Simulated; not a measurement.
# Zn2GaCuSe4, PBE: a self-consistent calculation at fixed positions

Program: an electronic-structure code (development build), plane waves with its own PAW datasets. The cell is a known structure type with other elements put in, at an estimated volume. It was generated, and needn't be a real material.

## Input

Lengths are in Å, energies in eV and positions fractional. Keys for the starting density, mixing and convergence are left out.

```yaml
crystal:
  lattice:
    - [0.0, 5.621316, 0.0]
    - [5.621316, 0.0, 0.0]
    - [2.810658, 2.810658, -5.549039]
  atoms:
    - { symbol: Zn, position: [0.75, 0.25, 0.5] }
    - { symbol: Zn, position: [0.25, 0.75, 0.5] }
    - { symbol: Ga, position: [0.0, 0.0, 0.0] }
    - { symbol: Cu, position: [0.5, 0.5, 0.0] }
    - { symbol: Se, position: [0.62745, 0.62745, 0.25288] }
    - { symbol: Se, position: [0.37255, 0.88033, 0.74712] }
    - { symbol: Se, position: [0.11967, 0.11967, 0.25288] }
    - { symbol: Se, position: [0.88033, 0.37255, 0.74712] }
kpoints:
  mp_grid: { grid: [4, 4, 3], shift: [0.0, 0.0, 0.0] }
magnetization:
  spin_polarized: false
scf:
  occupations: { method: fermi_dirac, width: 0.0344 }
  lower_state_search: "off"
hamiltonian:
  pseudopotentials: { kind: paw }
  xc: pbe
basis:
  ecutwfc: 420
```

## Result

- Free energy: -38927.1163 eV per cell, -4865.8895 eV per atom (its zero depends on the PAW datasets)
- Energy extrapolated to zero smearing: -38927.1163 eV per cell
- Valence electrons: 120
- k-points at the start of the run: 17
- Spin: not polarised

Electrons near each atom are the smooth valence density's integral over a sphere (radii in Å: Zn 1.40, Ga 1.40, Cu 1.40, Se 1.40). The spheres may overlap, only waves up to 11 Å⁻¹ are summed, and the values aren't ionic charges.

| Atom | Electrons |
|---|---|
| Zn 1 | 11.39 |
| Zn 2 | 11.39 |
| Ga 3 | 12.15 |
| Cu 4 | 18.50 |
| Se 5 | 15.17 |
| Se 6 | 15.17 |
| Se 7 | 15.17 |
| Se 8 | 15.17 |

Long-wave Fourier components of the smooth valence density, as its integral over the cell times exp(-iG·r), in electrons:

| h k l | d, Å | Re | Im |
|---|---|---|---|
| 0 0 1 | 5.549 | 6.64 | 0.00 |
| 0 1 0 | 5.015 | -5.11 | 0.00 |
| 0 1 1 | 5.015 | -5.11 | 0.00 |
| 1 0 0 | 5.015 | -5.11 | 0.00 |
| 1 0 1 | 5.015 | -5.11 | 0.00 |
| 1 1 1 | 3.975 | 7.34 | 0.00 |
| 1 -1 0 | 3.975 | 7.34 | 0.00 |
| 1 1 0 | 3.231 | 41.9 | -45.6 |
| 1 1 2 | 3.231 | 41.9 | 45.6 |
| 1 -1 1 | 3.231 | 41.9 | -45.6 |
| 1 -1 -1 | 3.231 | 41.9 | 45.6 |
| 0 1 2 | 3.090 | -6.46 | 0.00 |
| 0 1 -1 | 3.090 | -6.46 | 0.00 |
| 1 0 2 | 3.090 | -6.46 | 0.00 |

This state isn't known to be the ground state.
